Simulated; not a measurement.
# TiP, a composed functional: a self-consistent calculation at fixed positions

Program: an electronic-structure code (development build), plane waves with its own PAW datasets. The cell is a known structure type with other elements put in, at an estimated volume. It was generated, and needn't be a real material.

## Input

Lengths are in Å, energies in eV and positions fractional. Keys for the starting density, mixing and convergence are left out.

```yaml
crystal:
  lattice:
    - [0.0, 2.6230584, 2.6230584]
    - [2.6230584, 0.0, 2.6230584]
    - [2.6230584, 2.6230584, 0.0]
  atoms:
    - { symbol: Ti, position: [0.0, 0.0, 0.0] }
    - { symbol: P, position: [0.5, 0.5, 0.5] }
kpoints:
  mp_grid: { grid: [6, 6, 6], shift: [0.0, 0.0, 0.0] }
magnetization:
  spin_polarized: false
scf:
  occupations: { method: cold, width: 0.1216 }
  lower_state_search: "off"
hamiltonian:
  pseudopotentials: { kind: paw }
  xc: { exchange: { slater: 0.25, rpw86: 0.75 }, correlation: pbe }
basis:
  ecutwfc: 420
```

## Result

- Free energy: -3253.3916 eV per cell, -1626.6958 eV per atom (its zero depends on the PAW datasets)
- Energy extrapolated to zero smearing: -3253.3901 eV per cell
- Valence electrons: 17
- k-points at the start of the run: 16
- Spin: not polarised

Electrons near each atom are the smooth valence density's integral over a sphere (radii in Å: Ti 1.40, P 1.39). The spheres may overlap, only waves up to 11 Å⁻¹ are summed, and the values aren't ionic charges.

| Atom | Electrons |
|---|---|
| Ti 1 | 10.74 |
| P 2 | 4.62 |

Long-wave Fourier components of the smooth valence density, as the integral over the cell of the density times exp(-iG·r), in electrons:

| h k l | d, Å | Re | Im |
|---|---|---|---|
| 0 0 1 | 3.029 | 5.45 | 0.00 |
| 0 1 0 | 3.029 | 5.45 | 0.00 |
| 1 0 0 | 3.029 | 5.45 | 0.00 |
| 1 1 1 | 3.029 | 5.45 | 0.00 |
| 0 1 1 | 2.623 | 7.69 | 0.00 |
| 1 0 1 | 2.623 | 7.69 | 0.00 |
| 1 1 0 | 2.623 | 7.69 | 0.00 |
| 0 1 -1 | 1.855 | 4.48 | 0.00 |
| 1 0 -1 | 1.855 | 4.48 | 0.00 |
| 1 1 2 | 1.855 | 4.48 | 0.00 |
| 1 2 1 | 1.855 | 4.48 | 0.00 |
| 1 -1 0 | 1.855 | 4.48 | 0.00 |
| 2 1 1 | 1.855 | 4.48 | 0.00 |
| 0 1 2 | 1.582 | 3.53 | 0.00 |

This state isn't known to be the ground state.
